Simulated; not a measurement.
# Cu5Gd, PBE +U: a self-consistent calculation at fixed positions

Program: an electronic-structure code (development build), plane waves with its own PAW datasets. The cell matches entry 1524183 of the Crystallography Open Database, at 1.002 times its volume per atom.

## Input

Lengths are in Å, energies in eV and positions fractional. Keys for the starting density, mixing and convergence are left out.

```yaml
crystal:
  lattice:
    - [5.03963961, 0.0, 0.0]
    - [-2.5198198, 4.36445199, 0.0]
    - [0.0, 0.0, 4.10496459]
  atoms:
    - { symbol: Cu, position: [0.3333, 0.6667, 0.0], spin: 1.0 }
    - { symbol: Cu, position: [0.6666, 0.3333, 0.0], spin: -1.0 }
    - { symbol: Cu, position: [0.5, 0.0, 0.5], spin: 1.0 }
    - { symbol: Cu, position: [0.5, 0.5, 0.5], spin: -1.0 }
    - { symbol: Cu, position: [0.0, 0.5, 0.5], spin: 1.0 }
    - { symbol: Gd, position: [0.0, 0.0, 0.0], spin: -7.0 }
kpoints:
  mp_grid: { grid: [4, 4, 5], shift: [0.0, 0.0, 0.0] }
magnetization:
  spin_polarized: true
scf:
  occupations: { method: fermi_dirac }
hamiltonian:
  pseudopotentials: { kind: paw }
  xc: pbe
  hubbard:
    projectors: atomic
    sites:
      - { species: Cu, l: d, u_eff: 3.75 }
      - { species: Gd, l: f, u_eff: 3.54 }
basis:
  ecutwfc: 420
```

## Result

- Free energy: -42457.7031 eV per cell, -7076.2839 eV per atom (its zero depends on the PAW datasets)
- Energy extrapolated to zero smearing: -42457.6413 eV per cell
- Valence electrons: 113
- k-points at the start of the run: 30
- Spin: collinear
- Total spin moment of the cell: about -7.8 μB

Electrons near each atom are the smooth valence density's integral over a sphere (radii in Å: Cu 1.40, Gd 1.40). The spheres may overlap, only waves up to 11 Å⁻¹ are summed, and the values aren't ionic charges. The spin moments are the program's own, from other spheres that don't overlap.

| Atom | Electrons | Spin moment, μB |
|---|---|---|
| Cu 1 | 18.78 | -0.03 |
| Cu 2 | 18.78 | -0.03 |
| Cu 3 | 18.82 | -0.04 |
| Cu 4 | 18.82 | -0.04 |
| Cu 5 | 18.82 | -0.04 |
| Gd 6 | 15.72 | -7.14 |

Long-wave Fourier components of the smooth valence density, as its integral over the cell times exp(-iG·r), in electrons:

| h k l | d, Å | Re | Im |
|---|---|---|---|
| 1 0 0 | 4.364 | -19.9 | -0.01 |
| 1 -1 0 | 4.364 | -19.9 | -0.01 |
| 0 1 0 | 4.364 | -19.9 | 0.00 |
| 0 0 1 | 4.105 | -3.38 | 0.00 |
| 1 0 1 | 2.990 | 10.3 | 0.00 |
| 1 0 -1 | 2.990 | 10.3 | 0.00 |
| 1 -1 1 | 2.990 | 10.3 | 0.00 |
| 1 -1 -1 | 2.990 | 10.3 | 0.00 |
| 0 1 1 | 2.990 | 10.3 | 0.00 |
| 0 1 -1 | 2.990 | 10.3 | 0.00 |
| 2 -1 0 | 2.520 | 22.0 | 0.02 |
| 1 1 0 | 2.520 | 22.0 | 0.01 |
| 1 -2 0 | 2.520 | 22.0 | 0.01 |
| 2 0 0 | 2.182 | 31.6 | -0.01 |

This state isn't known to be the ground state.
